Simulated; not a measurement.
# ZrTe, PBE: a self-consistent calculation at fixed positions

Program: an electronic-structure code (development build), plane waves with its own PAW datasets. The cell is a known structure type with other elements put in, at an estimated volume. It was generated, and needn't be a real material.

## Input

Lengths are in Å, energies in eV and positions fractional. Keys for the starting density, mixing and convergence are left out.

```yaml
crystal:
  lattice:
    - [0.0, 3.00561, 3.00561]
    - [3.00561, 0.0, 3.00561]
    - [3.00561, 3.00561, 0.0]
  atoms:
    - { symbol: Zr, position: [0.0, 0.0, 0.0] }
    - { symbol: Te, position: [0.5, 0.5, 0.5] }
kpoints:
  mp_grid: { grid: [5, 5, 5], shift: [0.0, 0.0, 0.0] }
magnetization:
  spin_polarized: false
scf:
  occupations: { method: fermi_dirac }
  lower_state_search: "off"
hamiltonian:
  pseudopotentials: { kind: paw }
  xc: pbe
basis:
  ecutwfc: 420
```

## Result

- Free energy: -11164.7938 eV per cell, -5582.3969 eV per atom (its zero depends on the PAW datasets)
- Energy extrapolated to zero smearing: -11164.7694 eV per cell
- Valence electrons: 28
- k-points at the start of the run: 10
- Spin: not polarised

Electrons near each atom are the smooth valence density's integral over a sphere (radii in Å: Zr 1.40, Te 1.40). The spheres may overlap, only waves up to 11 Å⁻¹ are summed, and the values aren't ionic charges.

| Atom | Electrons |
|---|---|
| Zr 1 | 9.93 |
| Te 2 | 14.25 |

Long-wave Fourier components of the smooth valence density, as the integral over the cell of the density times exp(-iG·r), in electrons:

| h k l | d, Å | Re | Im |
|---|---|---|---|
| 0 0 1 | 3.471 | -3.70 | 0.00 |
| 0 1 0 | 3.471 | -3.70 | 0.00 |
| 1 0 0 | 3.471 | -3.70 | 0.00 |
| 1 1 1 | 3.471 | -3.70 | 0.00 |
| 0 1 1 | 3.006 | 15.2 | 0.00 |
| 1 0 1 | 3.006 | 15.2 | 0.00 |
| 1 1 0 | 3.006 | 15.2 | 0.00 |
| 0 1 -1 | 2.125 | 10.1 | 0.00 |
| 1 0 -1 | 2.125 | 10.1 | 0.00 |
| 1 1 2 | 2.125 | 10.1 | 0.00 |
| 1 -1 0 | 2.125 | 10.1 | 0.00 |
| 1 2 1 | 2.125 | 10.1 | 0.00 |
| 2 1 1 | 2.125 | 10.1 | 0.00 |
| 0 1 2 | 1.812 | -2.60 | 0.00 |

This state isn't known to be the ground state.
